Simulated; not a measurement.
# NPr, a composed functional: a self-consistent calculation at fixed positions

Program: an electronic-structure code (development build), plane waves with its own PAW datasets. The cell is a known structure type with other elements put in, at an estimated volume. It was generated, and needn't be a real material.

## Input

Lengths are in Å, energies in eV and positions fractional. Keys for the starting density, mixing and convergence are left out.

```yaml
crystal:
  lattice:
    - [0.0, 2.513346, 2.513346]
    - [2.513346, 0.0, 2.513346]
    - [2.513346, 2.513346, 0.0]
  atoms:
    - { symbol: "N", position: [0.0, 0.0, 0.0] }
    - { symbol: Pr, position: [0.5, 0.5, 0.5] }
kpoints:
  mp_grid: { grid: [6, 6, 6], shift: [0.0, 0.0, 0.0] }
magnetization:
  spin_polarized: false
scf:
  occupations: { method: fermi_dirac, width: 0.031 }
  lower_state_search: "off"
hamiltonian:
  pseudopotentials: { kind: paw }
  xc:
    exchange: { pbe: { weight: 1.0, kappa: 0.842, mu: 0.1289 } }
    correlation: pbe
basis:
  ecutwfc: 420
```

## Result

- Free energy: -7217.2327 eV per cell, -3608.6164 eV per atom (its zero depends on the PAW datasets)
- Energy extrapolated to zero smearing: -7217.2162 eV per cell
- Valence electrons: 18
- k-points at the start of the run: 16
- Spin: not polarised

Electrons near each atom are the smooth valence density's integral over a sphere (radii in Å: N 1.02, Pr 1.40). The spheres may overlap, only waves up to 11 Å⁻¹ are summed, and the values aren't ionic charges.

| Atom | Electrons |
|---|---|
| N 1 | 4.74 |
| Pr 2 | 10.52 |

Long-wave Fourier components of the smooth valence density, as its integral over the cell times exp(-iG·r), in electrons:

| h k l | d, Å | Re | Im |
|---|---|---|---|
| 0 0 1 | 2.902 | -1.95 | 0.00 |
| 0 1 0 | 2.902 | -1.95 | 0.00 |
| 1 0 0 | 2.902 | -1.95 | 0.00 |
| 1 1 1 | 2.902 | -1.95 | 0.00 |
| 0 1 1 | 2.513 | 6.97 | 0.00 |
| 1 0 1 | 2.513 | 6.97 | 0.00 |
| 1 1 0 | 2.513 | 6.97 | 0.00 |
| 0 1 -1 | 1.777 | 3.04 | 0.00 |
| 1 0 -1 | 1.777 | 3.04 | 0.00 |
| 1 1 2 | 1.777 | 3.04 | 0.00 |
| 1 2 1 | 1.777 | 3.04 | 0.00 |
| 1 -1 0 | 1.777 | 3.04 | 0.00 |
| 2 1 1 | 1.777 | 3.04 | 0.00 |
| 0 1 2 | 1.516 | 0.46 | 0.00 |

This state isn't known to be the ground state.
